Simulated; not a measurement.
# ClGe, B3LYP: a self-consistent calculation at fixed positions

Program: an electronic-structure code (development build), plane waves with its own PAW datasets. The cell is a known structure type with other elements put in, at an estimated volume. It was generated, and needn't be a real material.

## Input

Lengths are in Å, energies in eV and positions fractional. Keys for the starting density, mixing and convergence are left out.

```yaml
crystal:
  lattice:
    - [3.525363, 0.0, 0.0]
    - [-1.762681, 3.053054, 0.0]
    - [0.0, 0.0, 3.490361]
  atoms:
    - { symbol: Cl, position: [0.0, 0.0, 0.0] }
    - { symbol: Ge, position: [0.3333, 0.6667, 0.5] }
kpoints:
  mp_grid: { grid: [4, 4, 3], shift: [0, 0, 0] }
magnetization:
  spin_polarized: false
scf:
  occupations: { method: fermi_dirac }
hamiltonian:
  pseudopotentials: { kind: paw }
  xc: b3lyp
basis:
  ecutwfc: 420
```

## Result

The hybrid ran on the mesh above. Its free energy and density were then corrected to a 6×6×5 mesh, by adding the change that a BLYP run showed between the two meshes.

- Free energy: -5388.0607 eV per cell, -2694.0303 eV per atom (its zero depends on the PAW datasets)
- Valence electrons: 21
- k-points at the start of the run: 14
- Spin: not polarised

Electrons near each atom are the smooth valence density's integral over a sphere (radii in Å: Cl 1.28, Ge 1.40). The spheres may overlap, only waves up to 11 Å⁻¹ are summed, and the values aren't ionic charges.

| Atom | Electrons |
|---|---|
| Cl 1 | 6.31 |
| Ge 2 | 12.62 |

Long-wave Fourier components of the smooth valence density, as its integral over the cell times exp(-iG·r), in electrons:

| h k l | d, Å | Re | Im |
|---|---|---|---|
| 0 0 1 | 3.490 | -6.26 | 0.00 |
| 0 1 0 | 3.053 | -1.25 | 8.33 |
| 1 0 0 | 3.053 | -1.25 | -8.33 |
| 1 -1 0 | 3.053 | -1.26 | 8.34 |
| 0 1 1 | 2.298 | 6.23 | -7.04 |
| 0 1 -1 | 2.298 | 6.23 | -7.04 |
| 1 0 1 | 2.298 | 6.23 | 7.04 |
| 1 0 -1 | 2.298 | 6.23 | 7.04 |
| 1 -1 1 | 2.298 | 6.23 | -7.04 |
| 1 -1 -1 | 2.298 | 6.23 | -7.04 |
| 1 1 0 | 1.763 | 7.38 | 0.00 |
| 1 -2 0 | 1.763 | 7.38 | 0.00 |
| 2 -1 0 | 1.763 | 7.38 | 0.00 |
| 0 0 2 | 1.745 | 7.36 | 0.00 |

This state isn't known to be the ground state.
